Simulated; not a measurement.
# Ho2Te2, PBE: a self-consistent calculation at fixed positions

Program: an electronic-structure code (development build), plane waves with its own PAW datasets. The cell matches entry 4031650 of the Crystallography Open Database, at 1.013 times its volume per atom.

## Input

Lengths are in Å, energies in eV and positions fractional. Keys for the starting density, mixing and convergence are left out.

```yaml
crystal:
  lattice:
    - [3.04916157, 6.09832314, 3.04916157]
    - [3.04916157, 0.0, 3.04916157]
    - [-3.04916157, 0.0, 3.04916157]
  atoms:
    - { symbol: Ho, position: [0.0, 0.0, 0.0], spin: 4.0 }
    - { symbol: Ho, position: [0.5, 0.0, 0.5], spin: -4.0 }
    - { symbol: Te, position: [0.0, 0.5, 0.5] }
    - { symbol: Te, position: [0.5, 0.5, 0.0] }
kpoints:
  mp_grid: { grid: [3, 5, 4], shift: [0.5, 0.0, 0.0] }
magnetization:
  spin_polarized: true
scf:
  occupations: { method: gaussian, width: 0.0121 }
hamiltonian:
  pseudopotentials: { kind: paw }
  xc: pbe
basis:
  ecutwfc: 420
```

## Result

- Free energy: -36604.5165 eV per cell, -9151.1291 eV per atom (its zero depends on the PAW datasets)
- Energy extrapolated to zero smearing: -36604.5163 eV per cell
- Valence electrons: 74
- k-points at the start of the run: 31 (the crystal's symmetry wasn't imposed)
- Spin: collinear
- Total spin moment of the cell: about 0.0 μB

Electrons near each atom are the smooth valence density's integral over a sphere (radii in Å: Ho 1.40, Te 1.40). The spheres may overlap, only waves up to 11 Å⁻¹ are summed, and the values aren't ionic charges. The spin moments are the program's own, from other spheres that don't overlap.

| Atom | Electrons | Spin moment, μB |
|---|---|---|
| Ho 1 | 18.95 | 3.35 |
| Ho 2 | 18.95 | -3.35 |
| Te 3 | 14.33 | 0.00 |
| Te 4 | 14.33 | 0.00 |

Long-wave Fourier components of the smooth valence density, as its integral over the cell times exp(-iG·r), in electrons:

| h k l | d, Å | Re | Im |
|---|---|---|---|
| 1 0 -1 | 3.521 | 8.48 | 0.00 |
| 2 1 0 | 3.521 | 8.46 | 0.00 |
| 0 1 0 | 3.521 | 8.47 | 0.00 |
| 1 0 1 | 3.521 | 8.47 | 0.00 |
| 1 1 1 | 3.049 | 46.5 | 0.00 |
| 1 1 -1 | 3.049 | 46.5 | 0.00 |
| 2 0 0 | 3.049 | 46.5 | 0.00 |
| 3 1 1 | 2.156 | 33.7 | 0.00 |
| 3 1 -1 | 2.156 | 33.7 | 0.00 |
| 0 0 2 | 2.156 | 33.7 | 0.00 |
| 1 -1 -1 | 2.156 | 33.7 | 0.00 |
| 2 2 0 | 2.156 | 33.7 | 0.00 |
| 1 -1 1 | 2.156 | 33.7 | 0.00 |
| 0 1 2 | 1.839 | 6.44 | 0.00 |

This state isn't known to be the ground state. An open f shell has many self-consistent states, and a run often ends in a higher one.
